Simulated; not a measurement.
# Ca4Cd2As4, r2SCAN: a self-consistent calculation at fixed positions

Program: an electronic-structure code (development build), plane waves with its own PAW datasets. The cell is strained, with displaced atoms. It was generated, and needn't be a real material.

## Input

Lengths are in Å, energies in eV and positions fractional. Keys for the starting density, mixing and convergence are left out.

```yaml
crystal:
  lattice:
    - [4.194552, 0.03975, 0.009047]
    - [2.02127, -7.964141, 0.009423]
    - [-0.014968, 0.00424, -6.887183]
  atoms:
    - { symbol: Ca, position: [0.299588, 0.402189, 0.436336] }
    - { symbol: Ca, position: [0.684039, 0.603405, 0.936141] }
    - { symbol: Ca, position: [0.491769, 0.060585, 0.770225] }
    - { symbol: Ca, position: [0.527609, 0.93788, 0.269301] }
    - { symbol: Cd, position: [0.091757, 0.802087, 0.605231] }
    - { symbol: Cd, position: [0.907407, 0.197428, 0.109554] }
    - { symbol: As, position: [0.057369, 0.869743, 0.986978] }
    - { symbol: As, position: [0.923286, 0.127958, 0.479792] }
    - { symbol: As, position: [0.313297, 0.358248, 0.997629] }
    - { symbol: As, position: [0.673777, 0.645328, 0.502423] }
kpoints:
  mp_grid: { grid: [5, 3, 3], shift: [0.0, 0.0, 0.0] }
magnetization:
  spin_polarized: false
scf:
  occupations: { method: fermi_dirac, width: 0.0588 }
  lower_state_search: "off"
hamiltonian:
  pseudopotentials: { kind: paw }
  xc: r2scan
basis:
  ecutwfc: 500
```

## Result

- Free energy: -43292.0228 eV per cell, -4329.2023 eV per atom (its zero depends on the PAW datasets)
- Energy extrapolated to zero smearing: -43292.0228 eV per cell
- Valence electrons: 140
- k-points at the start of the run: 23
- Spin: not polarised

Electrons near each atom are the smooth valence density's integral over a sphere (radii in Å: Ca 1.40, Cd 1.40, As 1.40). The spheres may overlap, only waves up to 11 Å⁻¹ are summed, and the values aren't ionic charges.

| Atom | Electrons |
|---|---|
| Ca 1 | 8.43 |
| Ca 2 | 8.44 |
| Ca 3 | 8.54 |
| Ca 4 | 8.56 |
| Cd 5 | 18.98 |
| Cd 6 | 18.98 |
| As 7 | 14.28 |
| As 8 | 14.29 |
| As 9 | 14.29 |
| As 10 | 14.33 |

Long-wave Fourier components of the smooth valence density, as its integral over the cell times exp(-iG·r), in electrons:

| h k l | d, Å | Re | Im |
|---|---|---|---|
| 0 1 0 | 7.983 | 16.2 | 0.69 |
| 0 0 1 | 6.887 | -0.19 | -0.59 |
| 0 1 -1 | 5.218 | 19.9 | -18.6 |
| 0 1 1 | 5.211 | -20.2 | -20.1 |
| 1 0 0 | 4.075 | 19.5 | 1.60 |
| 1 1 0 | 4.037 | 19.3 | 1.92 |
| 0 2 0 | 3.991 | -17.6 | -0.02 |
| 1 0 -1 | 3.513 | -7.27 | -5.01 |
| 1 0 1 | 3.501 | 8.41 | -7.18 |
| 1 1 -1 | 3.490 | 9.87 | 4.16 |
| 1 1 1 | 3.476 | -11.6 | 2.93 |
| 0 2 -1 | 3.455 | 0.27 | 17.6 |
| 0 2 1 | 3.451 | -0.17 | 17.7 |
| 0 0 2 | 3.444 | 46.7 | -11.9 |

This state isn't known to be the ground state.
